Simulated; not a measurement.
# PtCoO2, PBE +U: a self-consistent calculation at fixed positions

Program: an electronic-structure code (development build), plane waves with its own PAW datasets. The cell is a known structure type with other elements put in, then strained and with its atoms displaced. It was generated, and needn't be a real material.

## Input

Lengths are in Å, energies in eV and positions fractional. Keys for the starting density, mixing and convergence are left out.

```yaml
crystal:
  lattice:
    - [1.425122, 2.459801, -0.00313]
    - [-1.436412, 2.466319, -0.002307]
    - [0.002039, -1.648615, 5.999066]
  atoms:
    - { symbol: Pt, position: [0.882916, 0.976309, 0.983475] }
    - { symbol: Co, position: [0.516476, 0.605149, 0.528706] }
    - { symbol: O, position: [0.027484, 0.118174, 0.336305] }
    - { symbol: O, position: [0.944507, 0.942136, 0.68276] }
kpoints:
  mp_grid: { grid: [7, 7, 3], shift: [0.5, 0.5, 0.0] }
magnetization:
  spin_polarized: true
scf:
  occupations: { method: fermi_dirac, width: 0.0196 }
hamiltonian:
  pseudopotentials: { kind: paw }
  xc: pbe
  hubbard:
    projectors: all-electron-ortho-atomic
    sites: [{ species: Co, l: d, u_eff: 6.29 }]
basis:
  ecutwfc: 420
```

## Result

- Free energy: -18777.8564 eV per cell, -4694.4641 eV per atom (its zero depends on the PAW datasets)
- Energy extrapolated to zero smearing: -18777.8555 eV per cell
- Valence electrons: 47
- k-points at the start of the run: 74
- Spin: collinear
- Total spin moment of the cell: about 2.1 μB

Electrons near each atom are the smooth valence density's integral over a sphere (radii in Å: Pt 1.40, Co 1.39, O 0.95). The spheres may overlap, only waves up to 11 Å⁻¹ are summed, and the values aren't ionic charges. The spin moments are the program's own, from other spheres that don't overlap.

| Atom | Electrons | Spin moment, μB |
|---|---|---|
| Pt 1 | 17.10 | -0.11 |
| Co 2 | 17.78 | 2.12 |
| O 3 | 5.69 | -0.15 |
| O 4 | 5.90 | -0.02 |

Eigenvalues of the Hubbard occupation matrices (spin up; spin down):

- Co 2 3d: 0.83 0.97 0.99 0.99 1.00; 0.08 0.15 0.22 0.98 0.99

Long-wave Fourier components of the smooth valence density, as its integral over the cell times exp(-iG·r), in electrons:

| h k l | d, Å | Re | Im |
|---|---|---|---|
| 0 0 1 | 5.997 | -4.82 | 4.65 |
| 0 0 2 | 2.999 | 17.2 | -1.52 |
| 0 1 0 | 2.456 | 6.02 | 6.92 |
| 1 0 0 | 2.446 | 2.57 | 7.54 |
| 1 1 -1 | 2.441 | -0.76 | 12.0 |
| 0 1 -1 | 2.390 | 18.5 | -4.76 |
| 1 0 -1 | 2.382 | 16.0 | 5.46 |
| 1 1 0 | 2.374 | 18.0 | -1.70 |
| 0 1 1 | 2.171 | 8.28 | -4.40 |
| 1 0 1 | 2.163 | 10.0 | 2.40 |
| 1 1 -2 | 2.162 | 8.50 | 0.43 |
| 0 1 -2 | 2.042 | -8.29 | 2.85 |
| 1 0 -2 | 2.038 | -8.29 | -0.09 |
| 1 1 1 | 2.030 | -7.95 | 14.3 |

This state isn't known to be the ground state.
